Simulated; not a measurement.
# TeLi2GeO6, PBE: a self-consistent calculation at fixed positions

Program: an electronic-structure code (development build), plane waves with its own PAW datasets. The cell is a crystal's, with a point defect. It was generated, and needn't be a real material.

## Input

Lengths are in Å, energies in eV and positions fractional. Keys for the starting density, mixing and convergence are left out.

```yaml
crystal:
  lattice:
    - [2.527832, 4.254228, 0.024937]
    - [-2.558319, 4.27183, 0.062269]
    - [-0.025543, -2.793865, 4.834642]
  atoms:
    - { symbol: Te, position: [0.338334, 0.301504, 0.92924] }
    - { symbol: Li, position: [0.013571, 0.062071, 0.075498] }
    - { symbol: Ge, position: [0.530644, 0.478187, 0.491438] }
    - { symbol: Li, position: [0.815426, 0.844434, 0.486593] }
    - { symbol: O, position: [0.890622, 0.694056, 0.764056] }
    - { symbol: O, position: [0.227185, 0.833899, 0.695902] }
    - { symbol: O, position: [0.596603, 0.254709, 0.721048] }
    - { symbol: O, position: [0.133703, 0.418116, 0.30152] }
    - { symbol: O, position: [0.704384, 0.096882, 0.261239] }
    - { symbol: O, position: [0.421411, 0.747615, 0.284301] }
kpoints:
  mp_grid: { grid: [4, 4, 4], shift: [0.5, 0.0, 0.5] }
magnetization:
  spin_polarized: false
scf:
  occupations: { method: gaussian, width: 0.0228 }
  lower_state_search: "off"
hamiltonian:
  pseudopotentials: { kind: paw }
  xc: pbe
total_charge: 1
basis:
  ecutwfc: 420
```

## Result

- Free energy: -15090.9153 eV per cell, -1509.0915 eV per atom (its zero depends on the PAW datasets)
- Energy extrapolated to zero smearing: -15090.9135 eV per cell
- Valence electrons: 71
- k-points at the start of the run: 32
- Spin: not polarised

Electrons near each atom are the smooth valence density's integral over a sphere (radii in Å: Te 1.40, Li 1.40, Ge 1.40, O 0.95). The spheres may overlap, only waves up to 11 Å⁻¹ are summed, and the values aren't ionic charges.

| Atom | Electrons |
|---|---|
| Te 1 | 13.86 |
| Li 2 | 3.40 |
| Ge 3 | 14.25 |
| Li 4 | 4.54 |
| O 5 | 5.45 |
| O 6 | 5.45 |
| O 7 | 5.70 |
| O 8 | 5.52 |
| O 9 | 5.62 |
| O 10 | 5.53 |

Long-wave Fourier components of the smooth valence density, as its integral over the cell times exp(-iG·r), in electrons:

| h k l | d, Å | Re | Im |
|---|---|---|---|
| 0 0 1 | 4.863 | -6.27 | 3.19 |
| 0 1 0 | 4.222 | -11.0 | -7.49 |
| 1 0 0 | 4.170 | -15.8 | -5.93 |
| 1 1 -1 | 4.069 | -9.22 | 6.69 |
| 1 0 -1 | 3.743 | 5.34 | -9.65 |
| 0 1 -1 | 3.718 | 7.99 | -9.03 |
| 1 1 0 | 3.713 | 6.93 | 15.0 |
| 0 1 1 | 2.835 | 6.94 | -9.50 |
| 1 0 1 | 2.793 | 7.72 | -7.62 |
| 1 1 -2 | 2.744 | 9.51 | 8.81 |
| 1 -1 0 | 2.543 | 9.76 | -3.49 |
| 1 2 -1 | 2.488 | 7.11 | 1.96 |
| 2 1 -1 | 2.473 | 10.3 | -5.04 |
| 0 0 2 | 2.431 | -4.46 | 7.08 |

This state isn't known to be the ground state.
